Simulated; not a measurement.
# PrO4, r2SCAN +U: a self-consistent calculation at fixed positions

Program: an electronic-structure code (development build), plane waves with its own PAW datasets. The cell is a crystal's, with a point defect. It was generated, and needn't be a real material.

## Input

Lengths are in Å, energies in eV and positions fractional. Keys for the starting density, mixing and convergence are left out.

```yaml
crystal:
  lattice:
    - [-2.646734, 5.320657, 2.730455]
    - [2.627427, 0.032808, 2.645532]
    - [2.596257, 2.603102, 0.063977]
  atoms:
    - { symbol: Pr, position: [0.997294, 0.020927, 0.992438] }
    - { symbol: O, position: [0.121013, 0.365944, 0.24727] }
    - { symbol: O, position: [0.622031, 0.868217, 0.245887] }
    - { symbol: O, position: [0.374049, 0.12932, 0.752411] }
    - { symbol: O, position: [0.874762, 0.622198, 0.750107] }
kpoints:
  mp_grid: { grid: [3, 6, 6], shift: [0.0, 0.5, 0.0] }
magnetization:
  spin_polarized: true
scf:
  occupations: { method: gaussian, width: 0.1438 }
hamiltonian:
  pseudopotentials: { kind: paw }
  xc: r2scan
  hubbard:
    projectors: all-electron-ortho-atomic
    sites: [{ species: Pr, l: f, u_eff: 2.65 }]
basis:
  ecutwfc: 500
```

## Result

- Free energy: -9216.1095 eV per cell, -1843.2219 eV per atom (its zero depends on the PAW datasets)
- Energy extrapolated to zero smearing: -9216.1020 eV per cell
- Valence electrons: 37
- k-points at the start of the run: 54
- Spin: collinear
- Total spin moment of the cell: about 3.0 μB

Electrons near each atom are the smooth valence density's integral over a sphere (radii in Å: Pr 1.40, O 0.95). The spheres may overlap, only waves up to 11 Å⁻¹ are summed, and the values aren't ionic charges. The spin moments are the program's own, from other spheres that don't overlap.

| Atom | Electrons | Spin moment, μB |
|---|---|---|
| Pr 1 | 10.66 | -1.15 |
| O 2 | 5.64 | 0.48 |
| O 3 | 5.17 | 1.58 |
| O 4 | 5.17 | 1.59 |
| O 5 | 5.65 | 0.47 |

Eigenvalues of the Hubbard occupation matrices (spin up; spin down):

- Pr 1 4f: 0.02 0.02 0.03 0.03 0.04 0.05 0.10; 0.04 0.04 0.05 0.09 0.11 0.25 0.96

Long-wave Fourier components of the smooth valence density, as its integral over the cell times exp(-iG·r), in electrons:

| h k l | d, Å | Re | Im |
|---|---|---|---|
| 1 0 0 | 6.158 | 10.3 | 0.18 |
| 0 1 1 | 3.163 | 5.75 | -0.72 |
| 0 1 0 | 3.150 | 5.41 | -0.97 |
| 1 0 1 | 3.113 | 5.41 | 0.35 |
| 2 0 0 | 3.079 | 6.09 | 0.21 |
| 1 1 1 | 3.064 | 4.79 | -0.42 |
| 1 -1 0 | 3.014 | 5.82 | 0.81 |
| 0 0 1 | 2.966 | 5.68 | 0.26 |
| 1 1 0 | 2.633 | -11.4 | -1.09 |
| 2 0 1 | 2.622 | -11.4 | -0.15 |
| 1 -1 -1 | 2.616 | -11.4 | 0.72 |
| 2 1 1 | 2.455 | 4.25 | 0.00 |
| 2 -1 0 | 2.410 | 3.87 | 0.46 |
| 1 0 -1 | 2.378 | 3.85 | -0.12 |

This state isn't known to be the ground state. An open f shell has many self-consistent states, and a run often ends in a higher one.
